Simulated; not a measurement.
# Pt3Lu, r2SCAN: a self-consistent calculation at fixed positions

Program: an electronic-structure code (development build), plane waves with its own PAW datasets. The cell is a known structure type with other elements put in, at an estimated volume, with no exact symmetry. It was generated, and needn't be a real material.

## Input

Lengths are in Å, energies in eV and positions fractional. Keys for the starting density, mixing and convergence are left out.

```yaml
crystal:
  lattice:
    - [4.08083821, -0.02972515, -0.06050756]
    - [-0.02972515, 4.21277375, 0.17478108]
    - [-0.06050756, 0.17478108, 4.14430853]
  atoms:
    - { symbol: Pt, position: [0.006198, 0.461358, 0.478182] }
    - { symbol: Pt, position: [0.528488, 0.038949, 0.457216] }
    - { symbol: Pt, position: [0.518476, 0.518293, 0.998126] }
    - { symbol: Lu, position: [0.99507, 0.001653, 0.940486] }
kpoints:
  mp_grid: { grid: [5, 4, 4], shift: [0.5, 0.5, 0.5] }
magnetization:
  spin_polarized: false
scf:
  occupations: { method: fermi_dirac }
  lower_state_search: "off"
hamiltonian:
  pseudopotentials: { kind: paw }
  xc: r2scan
basis:
  ecutwfc: 500
```

## Result

- Free energy: -52357.7839 eV per cell, -13089.4460 eV per atom (its zero depends on the PAW datasets)
- Energy extrapolated to zero smearing: -52357.7404 eV per cell
- Valence electrons: 79
- k-points at the start of the run: 40
- Spin: not polarised

Electrons near each atom are the smooth valence density's integral over a sphere (radii in Å: Pt 1.40, Lu 1.40). The spheres may overlap, only waves up to 11 Å⁻¹ are summed, and the values aren't ionic charges.

| Atom | Electrons |
|---|---|
| Pt 1 | 17.05 |
| Pt 2 | 17.07 |
| Pt 3 | 17.01 |
| Lu 4 | 23.07 |

Long-wave Fourier components of the smooth valence density, as its integral over the cell times exp(-iG·r), in electrons:

| h k l | d, Å | Re | Im |
|---|---|---|---|
| 0 1 0 | 4.201 | 6.44 | -5.28 |
| 0 0 1 | 4.132 | 5.58 | 2.02 |
| 1 0 0 | 4.079 | 6.63 | 4.11 |
| 0 1 1 | 3.077 | 4.43 | 11.2 |
| 1 0 -1 | 2.945 | 4.51 | -7.13 |
| 1 -1 0 | 2.945 | 6.74 | 3.03 |
| 1 1 0 | 2.909 | 7.17 | 0.11 |
| 1 0 1 | 2.862 | 5.01 | 7.60 |
| 0 1 -1 | 2.831 | 6.41 | 1.24 |
| 1 -1 -1 | 2.493 | 40.0 | -10.5 |
| 1 1 1 | 2.421 | 38.6 | 5.40 |
| 1 1 -1 | 2.338 | 35.8 | -11.6 |
| 1 -1 1 | 2.314 | 36.6 | 7.31 |
| 0 2 0 | 2.101 | 32.1 | -1.89 |

This state isn't known to be the ground state.
